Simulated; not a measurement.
# Zn2Fe4O8, r2SCAN: a self-consistent calculation at fixed positions

Program: an electronic-structure code (development build), plane waves with its own PAW datasets. The cell is a slab in vacuum. It was generated, and needn't be a real material.

## Input

Lengths are in Å, energies in eV and positions fractional. Keys for the starting density, mixing and convergence are left out.

```yaml
crystal:
  lattice:
    - [6.002663, 0.0, 0.0]
    - [0.031331, 8.47457, 0.0]
    - [0.0, 0.0, 19.00360755]
  atoms:
    - { symbol: Zn, position: [0.344186, 0.262296, 0.47322986] }
    - { symbol: Zn, position: [0.888979, 0.01153, 0.46224103] }
    - { symbol: Fe, position: [0.112327, 0.604188, 0.46776345] }
    - { symbol: Fe, position: [0.598428, 0.63959, 0.47376105] }
    - { symbol: Fe, position: [0.372562, 0.877701, 0.5420557] }
    - { symbol: Fe, position: [0.871203, 0.352248, 0.52872682] }
    - { symbol: O, position: [0.627731, 0.377872, 0.4472835] }
    - { symbol: O, position: [0.16405, 0.855076, 0.46599779] }
    - { symbol: O, position: [0.864803, 0.615039, 0.52095006] }
    - { symbol: O, position: [0.331904, 0.628797, 0.53194362] }
    - { symbol: O, position: [0.096424, 0.398944, 0.46596809] }
    - { symbol: O, position: [0.624812, 0.841846, 0.47311714] }
    - { symbol: O, position: [0.32591, 0.103058, 0.53624979] }
    - { symbol: O, position: [0.818745, 0.134243, 0.55271651] }
kpoints:
  mp_grid: { grid: [3, 2, 1], shift: [0.5, 0.5, 0.0] }
magnetization:
  spin_polarized: false
scf:
  occupations: { method: cold, width: 0.1248 }
  lower_state_search: "off"
hamiltonian:
  pseudopotentials: { kind: paw }
  xc: r2scan
efield:
  axis: 3
  dipole_correction: true
basis:
  ecutwfc: 500
```

## Result

- Free energy: -29125.5147 eV per cell, -2080.3939 eV per atom (its zero depends on the PAW datasets)
- Energy extrapolated to zero smearing: -29125.5131 eV per cell
- Valence electrons: 136
- k-points at the start of the run: 3
- Spin: not polarised

Electrons near each atom are the smooth valence density's integral over a sphere (radii in Å: Zn 1.40, Fe 1.40, O 0.95). The spheres may overlap, only waves up to 11 Å⁻¹ are summed, and the values aren't ionic charges.

| Atom | Electrons |
|---|---|
| Zn 1 | 11.81 |
| Zn 2 | 10.96 |
| Fe 3 | 16.77 |
| Fe 4 | 16.42 |
| Fe 5 | 15.65 |
| Fe 6 | 15.70 |
| O 7 | 5.50 |
| O 8 | 5.56 |
| O 9 | 5.65 |
| O 10 | 5.63 |
| O 11 | 5.78 |
| O 12 | 5.66 |
| O 13 | 5.58 |
| O 14 | 5.48 |

Long-wave Fourier components of the smooth valence density, as the integral over the cell of the density times exp(-iG·r), in electrons:

| h k l | d, Å | Re | Im |
|---|---|---|---|
| 0 0 1 | 19.004 | -131 | -3.73 |
| 0 0 2 | 9.502 | 119 | 7.17 |
| 0 1 0 | 8.475 | -11.4 | 9.25 |
| 0 1 1 | 7.740 | 13.3 | -4.43 |
| 0 1 -1 | 7.740 | 9.68 | -14.0 |
| 0 0 3 | 6.335 | -99.6 | -10.1 |
| 0 1 2 | 6.324 | -15.0 | 0.20 |
| 0 1 -2 | 6.324 | -8.08 | 17.9 |
| 1 0 0 | 6.003 | 1.62 | -3.46 |
| 1 0 1 | 5.724 | -1.07 | 1.98 |
| 1 0 -1 | 5.724 | -2.24 | 4.87 |
| 1 0 2 | 5.075 | 0.72 | -0.55 |
| 1 0 -2 | 5.075 | 2.77 | -6.04 |
| 0 1 3 | 5.074 | 16.5 | 2.99 |

This state isn't known to be the ground state. Spin polarisation was switched off, and a magnetic state may lie much lower.
